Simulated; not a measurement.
# O4Si2, PBE0: a self-consistent calculation at fixed positions

Program: an electronic-structure code (development build), plane waves with its own PAW datasets. The cell matches entry 1532514 of the Crystallography Open Database, at 0.970 times its volume per atom.

## Input

Lengths are in Å, energies in eV and positions fractional. Keys for the starting density, mixing and convergence are left out.

```yaml
crystal:
  lattice:
    - [4.18114551, 0.0, 0.0]
    - [0.0, 4.18114551, 0.0]
    - [0.0, 0.0, 2.66206064]
  atoms:
    - { symbol: O, position: [0.3069, 0.3069, 0.0] }
    - { symbol: O, position: [0.1931, 0.8069, 0.5] }
    - { symbol: O, position: [0.6931, 0.6931, 0.0] }
    - { symbol: O, position: [0.8069, 0.1931, 0.5] }
    - { symbol: Si, position: [0.0, 0.0, 0.0] }
    - { symbol: Si, position: [0.5, 0.5, 0.5] }
kpoints:
  mp_grid: { grid: [3, 3, 5], shift: [0, 0, 0] }
magnetization:
  spin_polarized: false
scf:
  occupations: { method: fermi_dirac }
hamiltonian:
  pseudopotentials: { kind: paw }
  xc: pbe0
basis:
  ecutwfc: 420
```

## Result

The hybrid ran on the mesh above. Its free energy and density were then corrected to a 4×4×7 mesh, by adding the change that a PBE run showed between the two meshes.

- Free energy: -3548.5487 eV per cell, -591.4248 eV per atom (its zero depends on the PAW datasets)
- Valence electrons: 32
- k-points at the start of the run: 9
- Spin: not polarised

Electrons near each atom are the smooth valence density's integral over a sphere (radii in Å: O 0.95, Si 1.40). The spheres may overlap, only waves up to 11 Å⁻¹ are summed, and the values aren't ionic charges.

| Atom | Electrons |
|---|---|
| O 1 | 6.03 |
| O 2 | 6.03 |
| O 3 | 6.03 |
| O 4 | 6.03 |
| Si 5 | 6.55 |
| Si 6 | 6.55 |

Long-wave Fourier components of the smooth valence density, as its integral over the cell times exp(-iG·r), in electrons:

| h k l | d, Å | Re | Im |
|---|---|---|---|
| 1 1 0 | 2.957 | 3.84 | 0.00 |
| 1 -1 0 | 2.957 | 3.84 | 0.00 |
| 0 1 1 | 2.246 | -4.55 | 0.00 |
| 0 1 -1 | 2.246 | -4.55 | 0.00 |
| 1 0 1 | 2.246 | -4.55 | 0.00 |
| 1 0 -1 | 2.246 | -4.55 | 0.00 |
| 0 2 0 | 2.091 | -9.53 | 0.00 |
| 2 0 0 | 2.091 | -9.53 | 0.00 |
| 1 1 1 | 1.978 | -10.8 | 0.00 |
| 1 1 -1 | 1.978 | -10.8 | 0.00 |
| 1 -1 1 | 1.978 | 10.8 | 0.00 |
| 1 -1 -1 | 1.978 | 10.8 | 0.00 |
| 1 2 0 | 1.870 | 6.98 | 0.00 |
| 1 -2 0 | 1.870 | -6.98 | 0.00 |

This state isn't known to be the ground state.
